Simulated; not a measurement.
# Cl3Gd3Pt3, PBE: a self-consistent calculation at fixed positions

Program: an electronic-structure code (development build), plane waves with its own PAW datasets. The cell is disordered. It was generated, and needn't be a real material.

## Input

Lengths are in Å, energies in eV and positions fractional. Keys for the starting density, mixing and convergence are left out.

```yaml
crystal:
  lattice:
    - [6.48965, 0.049762, 0.11035]
    - [-0.238029, 6.1866, 0.23555]
    - [1.949065, -0.389253, 6.03545]
  atoms:
    - { symbol: Cl, position: [0.707696, 0.539513, 0.851603] }
    - { symbol: Cl, position: [0.782003, 0.344656, 0.410163] }
    - { symbol: Cl, position: [0.504865, 0.09203, 0.102466] }
    - { symbol: Gd, position: [0.208936, 0.796534, 0.942423] }
    - { symbol: Gd, position: [0.376084, 0.280635, 0.709534] }
    - { symbol: Gd, position: [0.118894, 0.61834, 0.458173] }
    - { symbol: Pt, position: [0.677091, 0.777, 0.334864] }
    - { symbol: Pt, position: [0.906999, 0.065184, 0.624672] }
    - { symbol: Pt, position: [0.906856, 0.212618, 0.032131] }
kpoints:
  mp_grid: { grid: [3, 3, 3], shift: [0.5, 0.5, 0.0] }
magnetization:
  spin_polarized: false
scf:
  occupations: { method: fermi_dirac }
  lower_state_search: "off"
hamiltonian:
  pseudopotentials: { kind: paw }
  xc: pbe
basis:
  ecutwfc: 420
```

## Result

- Free energy: -68786.4124 eV per cell, -7642.9347 eV per atom (its zero depends on the PAW datasets)
- Energy extrapolated to zero smearing: -68785.0730 eV per cell
- Valence electrons: 129
- k-points at the start of the run: 14
- Spin: not polarised

Electrons near each atom are the smooth valence density's integral over a sphere (radii in Å: Cl 1.28, Gd 1.40, Pt 1.40). The spheres may overlap, only waves up to 11 Å⁻¹ are summed, and the values aren't ionic charges.

| Atom | Electrons |
|---|---|
| Cl 1 | 6.17 |
| Cl 2 | 6.32 |
| Cl 3 | 6.18 |
| Gd 4 | 15.77 |
| Gd 5 | 15.78 |
| Gd 6 | 15.79 |
| Pt 7 | 16.62 |
| Pt 8 | 16.73 |
| Pt 9 | 16.81 |

Long-wave Fourier components of the smooth valence density, as its integral over the cell times exp(-iG·r), in electrons:

| h k l | d, Å | Re | Im |
|---|---|---|---|
| 0 1 0 | 6.190 | 7.15 | -2.72 |
| 1 0 0 | 6.143 | 17.5 | 7.55 |
| 0 0 1 | 6.013 | -4.77 | 8.74 |
| 1 0 1 | 5.217 | 14.7 | -4.60 |
| 1 -1 0 | 4.403 | -5.64 | 9.72 |
| 0 1 -1 | 4.376 | -9.34 | -10.9 |
| 1 1 0 | 4.319 | 14.8 | 6.94 |
| 0 1 1 | 4.253 | 28.0 | -5.21 |
| 1 -1 1 | 4.073 | -2.36 | 6.08 |
| 1 1 1 | 3.910 | 5.57 | -4.79 |
| 1 0 -1 | 3.738 | -18.5 | -7.78 |
| 1 1 -1 | 3.208 | 22.6 | -33.8 |
| 1 -1 -1 | 3.191 | -21.7 | -16.8 |
| 2 0 1 | 3.181 | -23.6 | 9.24 |

This state isn't known to be the ground state.
